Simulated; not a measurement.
# LuS, PBE0 with spin-orbit coupling: a self-consistent calculation at fixed positions

Program: an electronic-structure code (development build), plane waves with its own PAW datasets. The cell is a known structure type with other elements put in, then strained and with its atoms displaced. It was generated, and needn't be a real material.

## Input

Lengths are in Å, energies in eV and positions fractional. Keys for the starting density, mixing and convergence are left out.

```yaml
crystal:
  lattice:
    - [-0.039068, 2.689973, 2.749911]
    - [2.798225, -0.10504, 2.815883]
    - [2.691269, 2.648989, 0.001917]
  atoms:
    - { symbol: Lu, position: [0.008498, 0.996721, 0.982532] }
    - { symbol: S, position: [0.502741, 0.494445, 0.497745] }
kpoints:
  mp_grid: { grid: [3, 3, 4], shift: [0, 0, 0] }
magnetization:
  noncollinear: true
  spin_orbit: true
scf:
  occupations: { method: fermi_dirac }
hamiltonian:
  pseudopotentials: { kind: paw_fr }
  xc: pbe0
basis:
  ecutwfc: 420
```

## Result

The hybrid ran on the mesh above. Its free energy and density were then corrected to a 6×6×6 mesh, by adding the change that a PBE run showed between the two meshes.

- Free energy: -15637.7741 eV per cell, -7818.8870 eV per atom (its zero depends on the PAW datasets)
- Valence electrons: 31
- k-points at the start of the run: 19
- Spin: spinor wavefunctions, with every site's spin moment under 0.01 μB

Electrons near each atom are the smooth valence density's integral over a sphere (radii in Å: Lu 1.40, S 1.32). The spheres may overlap, only waves up to 11 Å⁻¹ are summed, and the values aren't ionic charges.

| Atom | Electrons |
|---|---|
| Lu 1 | 22.87 |
| S 2 | 5.50 |

Long-wave Fourier components of the smooth valence density, as the integral over the cell of the density times exp(-iG·r), in electrons:

| h k l | d, Å | Re | Im |
|---|---|---|---|
| 0 1 0 | 3.289 | 15.0 | 0.27 |
| 1 0 0 | 3.187 | 14.8 | -0.90 |
| 1 1 1 | 3.125 | 14.7 | 1.26 |
| 0 0 1 | 3.123 | 14.6 | 1.89 |
| 1 1 0 | 2.781 | 18.7 | -0.50 |
| 0 1 1 | 2.761 | 18.4 | 2.23 |
| 1 0 1 | 2.719 | 18.2 | 0.90 |
| 1 -1 0 | 1.990 | 13.3 | -0.97 |
| 1 2 1 | 1.983 | 13.2 | 1.26 |
| 0 1 -1 | 1.966 | 13.0 | -1.08 |
| 1 0 -1 | 1.937 | 12.7 | -1.99 |
| 2 1 1 | 1.923 | 12.7 | 0.29 |
| 1 1 2 | 1.888 | 12.2 | 2.21 |
| 0 2 1 | 1.703 | 10.1 | 1.54 |

This state isn't known to be the ground state.
